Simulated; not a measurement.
# S4Tl3Ta, revPBE0: a self-consistent calculation at fixed positions

Program: an electronic-structure code (development build), plane waves with its own PAW datasets. The cell is strained, with displaced atoms. It was generated, and needn't be a real material.

## Input

Lengths are in Å, energies in eV and positions fractional. Keys for the starting density, mixing and convergence are left out.

```yaml
crystal:
  lattice:
    - [-3.986773, 3.730483, 3.958564]
    - [3.782976, -3.708749, 3.733034]
    - [3.873927, 3.595904, -3.936831]
  atoms:
    - { symbol: S, position: [0.32146, 0.314175, 0.323445] }
    - { symbol: S, position: [0.665536, 0.018028, 0.002542] }
    - { symbol: S, position: [0.980887, 0.003546, 0.631454] }
    - { symbol: S, position: [0.009471, 0.661021, 0.046208] }
    - { symbol: Tl, position: [0.034083, 0.514075, 0.534961] }
    - { symbol: Tl, position: [0.493194, 0.989799, 0.486855] }
    - { symbol: Tl, position: [0.528191, 0.482656, 0.008161] }
    - { symbol: Ta, position: [0.978733, 0.941161, 0.962065] }
kpoints:
  mp_grid: { grid: [2, 2, 2], shift: [0, 0, 0] }
magnetization:
  spin_polarized: false
scf:
  occupations: { method: fermi_dirac }
hamiltonian:
  pseudopotentials: { kind: paw }
  xc: revpbe0
basis:
  ecutwfc: 420
```

## Result

The hybrid ran on the mesh above. Its free energy and density were then corrected to a 4×4×4 mesh, by adding the change that a revPBE run showed between the two meshes.

- Free energy: -47918.1336 eV per cell, -5989.7667 eV per atom (its zero depends on the PAW datasets)
- Valence electrons: 76
- k-points at the start of the run: 8
- Spin: not polarised

Electrons near each atom are the smooth valence density's integral over a sphere (radii in Å: S 1.32, Tl 1.40, Ta 1.40). The spheres may overlap, only waves up to 11 Å⁻¹ are summed, and the values aren't ionic charges.

| Atom | Electrons |
|---|---|
| S 1 | 5.37 |
| S 2 | 5.30 |
| S 3 | 5.36 |
| S 4 | 5.63 |
| Tl 5 | 11.14 |
| Tl 6 | 11.21 |
| Tl 7 | 11.16 |
| Ta 8 | 11.49 |

Long-wave Fourier components of the smooth valence density, as the integral over the cell of the density times exp(-iG·r), in electrons:

| h k l | d, Å | Re | Im |
|---|---|---|---|
| 1 0 -1 | 5.569 | 3.97 | 1.15 |
| 1 -1 0 | 5.370 | 3.01 | -3.30 |
| 1 0 0 | 5.314 | 4.53 | 0.61 |
| 0 1 -1 | 5.289 | 2.26 | 0.72 |
| 0 1 0 | 5.282 | 4.33 | 3.00 |
| 0 0 1 | 5.212 | 3.62 | 1.02 |
| 1 1 -1 | 3.842 | 25.9 | 1.03 |
| 1 -1 -1 | 3.823 | 25.7 | -5.90 |
| 1 -1 1 | 3.662 | 22.5 | -5.24 |
| 2 -1 -1 | 3.193 | -1.01 | -8.00 |
| 2 0 -1 | 3.186 | -1.76 | -7.84 |
| 1 1 -2 | 3.142 | -1.98 | 6.92 |
| 1 0 -2 | 3.120 | -1.84 | 9.94 |
| 2 -1 0 | 3.096 | -0.80 | -1.56 |

This state isn't known to be the ground state.
